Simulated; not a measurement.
# BaDy2CoO5, PBE: a self-consistent calculation at fixed positions

Program: an electronic-structure code (development build), plane waves with its own PAW datasets. The cell matches entry 2002135 of the Crystallography Open Database, at 1.038 times its volume per atom.

## Input

Lengths are in Å, energies in eV and positions fractional. Keys for the starting density, mixing and convergence are left out.

```yaml
crystal:
  lattice:
    - [0.0, 5.870971, 0.0]
    - [3.802258, 0.0, 0.0]
    - [1.901129, 2.935485, -5.829455]
  atoms:
    - { symbol: Ba, position: [0.0, 0.0, 0.0] }
    - { symbol: Dy, position: [0.7036, 0.2036, 0.5928] }
    - { symbol: Dy, position: [0.2964, 0.7964, 0.4072] }
    - { symbol: Co, position: [0.5, 0.5, 0.0] }
    - { symbol: O, position: [0.5, 0.0, 0.0] }
    - { symbol: O, position: [0.109, 0.351, 0.298] }
    - { symbol: O, position: [0.593, 0.351, 0.298] }
    - { symbol: O, position: [0.891, 0.649, 0.702] }
    - { symbol: O, position: [0.407, 0.649, 0.702] }
kpoints:
  mp_grid: { grid: [4, 5, 3], shift: [0.0, 0.5, 0.0] }
magnetization:
  spin_polarized: false
scf:
  occupations: { method: fermi_dirac }
  lower_state_search: "off"
hamiltonian:
  pseudopotentials: { kind: paw }
  xc: pbe
basis:
  ecutwfc: 420
```

## Result

- Free energy: -35126.1192 eV per cell, -3902.9021 eV per atom (its zero depends on the PAW datasets)
- Energy extrapolated to zero smearing: -35125.3105 eV per cell
- Valence electrons: 97
- k-points at the start of the run: 31
- Spin: not polarised

Electrons near each atom are the smooth valence density's integral over a sphere (radii in Å: Ba 1.40, Dy 1.40, Co 1.39, O 0.95). The spheres may overlap, only waves up to 11 Å⁻¹ are summed, and the values aren't ionic charges.

| Atom | Electrons |
|---|---|
| Ba 1 | 7.36 |
| Dy 2 | 17.97 |
| Dy 3 | 17.97 |
| Co 4 | 16.87 |
| O 5 | 5.71 |
| O 6 | 5.61 |
| O 7 | 5.61 |
| O 8 | 5.61 |
| O 9 | 5.61 |

Long-wave Fourier components of the smooth valence density, as the integral over the cell of the density times exp(-iG·r), in electrons:

| h k l | d, Å | Re | Im |
|---|---|---|---|
| 0 0 1 | 5.830 | -7.18 | 0.00 |
| 1 0 1 | 5.244 | -24.2 | 0.00 |
| 1 0 0 | 5.244 | -24.2 | 0.00 |
| 0 1 0 | 3.615 | -7.72 | 0.00 |
| 0 1 1 | 3.615 | -7.72 | 0.00 |
| 1 0 2 | 3.241 | 7.66 | 0.00 |
| 1 0 -1 | 3.241 | 7.66 | 0.00 |
| 1 1 1 | 3.191 | -13.6 | 0.00 |
| 1 -1 0 | 3.191 | -13.6 | 0.00 |
| 2 0 1 | 2.936 | 27.1 | 0.00 |
| 0 0 2 | 2.915 | 15.1 | 0.00 |
| 1 1 2 | 2.799 | 30.6 | 0.00 |
| 1 1 0 | 2.799 | 30.6 | 0.00 |
| 1 -1 1 | 2.799 | 30.6 | 0.00 |

This state isn't known to be the ground state. Spin polarisation was switched off, and a magnetic state may lie much lower.
